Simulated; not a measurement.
# IrSi, a composed functional: a self-consistent calculation at fixed positions

Program: an electronic-structure code (development build), plane waves with its own PAW datasets. The cell is a known structure type with other elements put in, at an estimated volume. It was generated, and needn't be a real material.

## Input

Lengths are in Å, energies in eV and positions fractional. Keys for the starting density, mixing and convergence are left out.

```yaml
crystal:
  lattice:
    - [2.91164337, 0.0, 0.0]
    - [0.0, 2.91164337, 0.0]
    - [0.0, 0.0, 2.91164337]
  atoms:
    - { symbol: Ir, position: [0.5, 0.5, 0.5] }
    - { symbol: Si, position: [0.0, 0.0, 0.0] }
kpoints:
  mp_grid: { grid: [6, 6, 6], shift: [0.5, 0.5, 0.5] }
magnetization:
  spin_polarized: false
scf:
  occupations: { method: fermi_dirac }
  lower_state_search: "off"
hamiltonian:
  pseudopotentials: { kind: paw }
  xc:
    exchange: { pbe: { weight: 1.0, kappa: 1.191, mu: 0.1135 } }
    correlation: { pbe: { weight: 1.0, beta: 0.0582 } }
basis:
  ecutwfc: 420
```

## Result

- Free energy: -12395.4609 eV per cell, -6197.7305 eV per atom (its zero depends on the PAW datasets)
- Energy extrapolated to zero smearing: -12395.4264 eV per cell
- Valence electrons: 21
- k-points at the start of the run: 10
- Spin: not polarised

Electrons near each atom are the smooth valence density's integral over a sphere (radii in Å: Ir 1.40, Si 1.40). The spheres may overlap, only waves up to 11 Å⁻¹ are summed, and the values aren't ionic charges.

| Atom | Electrons |
|---|---|
| Ir 1 | 16.48 |
| Si 2 | 4.14 |

Long-wave Fourier components of the smooth valence density, as the integral over the cell of the density times exp(-iG·r), in electrons:

| h k l | d, Å | Re | Im |
|---|---|---|---|
| 0 0 1 | 2.912 | -8.69 | 0.00 |
| 0 1 0 | 2.912 | -8.69 | 0.00 |
| 1 0 0 | 2.912 | -8.69 | 0.00 |
| 0 1 1 | 2.059 | 6.03 | 0.00 |
| 0 1 -1 | 2.059 | 6.03 | 0.00 |
| 1 0 1 | 2.059 | 6.03 | 0.00 |
| 1 0 -1 | 2.059 | 6.03 | 0.00 |
| 1 1 0 | 2.059 | 6.03 | 0.00 |
| 1 -1 0 | 2.059 | 6.03 | 0.00 |
| 1 1 1 | 1.681 | -4.07 | 0.00 |
| 1 1 -1 | 1.681 | -4.07 | 0.00 |
| 1 -1 1 | 1.681 | -4.07 | 0.00 |
| 1 -1 -1 | 1.681 | -4.07 | 0.00 |
| 0 0 2 | 1.456 | 2.39 | 0.00 |

This state isn't known to be the ground state.
